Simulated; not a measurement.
# NaNH2, a composed functional: a self-consistent calculation at fixed positions

Program: an electronic-structure code (development build), plane waves with its own PAW datasets. The cell is a known structure type with other elements put in, then strained and with its atoms displaced. It was generated, and needn't be a real material.

## Input

Lengths are in Å, energies in eV and positions fractional. Keys for the starting density, mixing and convergence are left out.

```yaml
crystal:
  lattice:
    - [-1.761166, 2.748069, 2.660262]
    - [3.515049, -0.001493, -0.00327]
    - [1.758829, 2.742703, -2.656252]
  atoms:
    - { symbol: Na, position: [0.578382, 0.998983, 0.589765] }
    - { symbol: "N", position: [0.077762, 0.996955, 0.072603] }
    - { symbol: H, position: [0.201811, 0.201595, 0.815632] }
    - { symbol: H, position: [0.811381, 0.800081, 0.194187] }
kpoints:
  mp_grid: { grid: [3, 4, 3], shift: [0, 0, 0] }
magnetization:
  spin_polarized: false
scf:
  occupations: { method: fermi_dirac }
hamiltonian:
  pseudopotentials: { kind: paw }
  xc: { preset: r2scan0, exx: 0.206 }
basis:
  ecutwfc: 500
```

## Result

The hybrid ran on the mesh above. Its free energy and density were then corrected to a 5×6×5 mesh, by adding the change that an r2SCAN run showed between the two meshes.

- Free energy: -1904.1585 eV per cell, -476.0396 eV per atom (its zero depends on the PAW datasets)
- Valence electrons: 16
- k-points at the start of the run: 19
- Spin: not polarised

Electrons near each atom are the smooth valence density's integral over a sphere (radii in Å: Na 1.40, N 1.02, H 0.66). The spheres may overlap, only waves up to 11 Å⁻¹ are summed, and the values aren't ionic charges.

| Atom | Electrons |
|---|---|
| Na 1 | 8.15 |
| N 2 | 5.03 |
| H 3 | 0.85 |
| H 4 | 0.81 |

Long-wave Fourier components of the smooth valence density, as its integral over the cell times exp(-iG·r), in electrons:

| h k l | d, Å | Re | Im |
|---|---|---|---|
| 1 0 0 | 3.821 | -2.07 | 1.29 |
| 0 0 1 | 3.816 | -1.70 | 1.87 |
| 1 -1 0 | 2.962 | -1.88 | 1.48 |
| 0 1 1 | 2.959 | -1.58 | 2.04 |
| 1 -1 -1 | 2.934 | 10.5 | 0.25 |
| 0 1 0 | 2.929 | 10.4 | 0.11 |
| 1 0 1 | 2.745 | 5.92 | -8.20 |
| 1 0 -1 | 2.657 | 8.84 | 0.36 |
| 2 -1 0 | 2.006 | 4.27 | -6.21 |
| 1 1 1 | 2.003 | 4.04 | -6.29 |
| 0 1 2 | 2.003 | 3.86 | -6.41 |
| 1 -1 1 | 2.003 | 3.97 | -6.35 |
| 2 -1 -1 | 1.980 | -3.66 | 1.17 |
| 1 -1 -2 | 1.978 | -2.97 | -2.34 |

This state isn't known to be the ground state.
